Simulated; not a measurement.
# HfF2, a composed functional: a self-consistent calculation at fixed positions

Program: an electronic-structure code (development build), plane waves with its own PAW datasets. The cell is a known structure type with other elements put in, at an estimated volume. It was generated, and needn't be a real material.

## Input

Lengths are in Å, energies in eV and positions fractional. Keys for the starting density, mixing and convergence are left out.

```yaml
crystal:
  lattice:
    - [0.0, 2.767692, 2.767692]
    - [2.767692, 0.0, 2.767692]
    - [2.767692, 2.767692, 0.0]
  atoms:
    - { symbol: Hf, position: [0.0, 0.0, 0.0] }
    - { symbol: F, position: [0.25, 0.25, 0.25] }
    - { symbol: F, position: [0.75, 0.75, 0.75] }
kpoints:
  mp_grid: { grid: [3, 3, 3], shift: [0, 0, 0] }
magnetization:
  spin_polarized: false
scf:
  occupations: { method: fermi_dirac }
hamiltonian:
  pseudopotentials: { kind: paw }
  xc: { exchange: pbesol, correlation: pbesol, exx: { coeff: 0.411 } }
basis:
  ecutwfc: 420
```

## Result

The hybrid ran on the mesh above. Its free energy and density were then corrected to a 6×6×6 mesh, by adding the change that a PBEsol run showed between the two meshes.

- Free energy: -17259.4965 eV per cell, -5753.1655 eV per atom (its zero depends on the PAW datasets)
- Valence electrons: 40
- k-points at the start of the run: 4
- Spin: not polarised

Electrons near each atom are the smooth valence density's integral over a sphere (radii in Å: Hf 1.40, F 0.96). The spheres may overlap, only waves up to 11 Å⁻¹ are summed, and the values aren't ionic charges.

| Atom | Electrons |
|---|---|
| Hf 1 | 23.52 |
| F 2 | 6.77 |
| F 3 | 6.77 |

Long-wave Fourier components of the smooth valence density, as its integral over the cell times exp(-iG·r), in electrons:

| h k l | d, Å | Re | Im |
|---|---|---|---|
| 0 0 1 | 3.196 | 17.8 | 0.00 |
| 0 1 0 | 3.196 | 17.8 | 0.00 |
| 1 0 0 | 3.196 | 17.8 | 0.00 |
| 1 1 1 | 3.196 | 17.8 | 0.00 |
| 0 1 1 | 2.768 | 6.02 | 0.00 |
| 1 0 1 | 2.768 | 6.02 | 0.00 |
| 1 1 0 | 2.768 | 6.02 | 0.00 |
| 0 1 -1 | 1.957 | 19.7 | 0.00 |
| 1 0 -1 | 1.957 | 19.7 | 0.00 |
| 1 1 2 | 1.957 | 19.7 | 0.00 |
| 1 2 1 | 1.957 | 19.7 | 0.00 |
| 1 -1 0 | 1.957 | 19.7 | 0.00 |
| 2 1 1 | 1.957 | 19.7 | 0.00 |
| 0 1 2 | 1.669 | 9.50 | 0.00 |

This state isn't known to be the ground state.
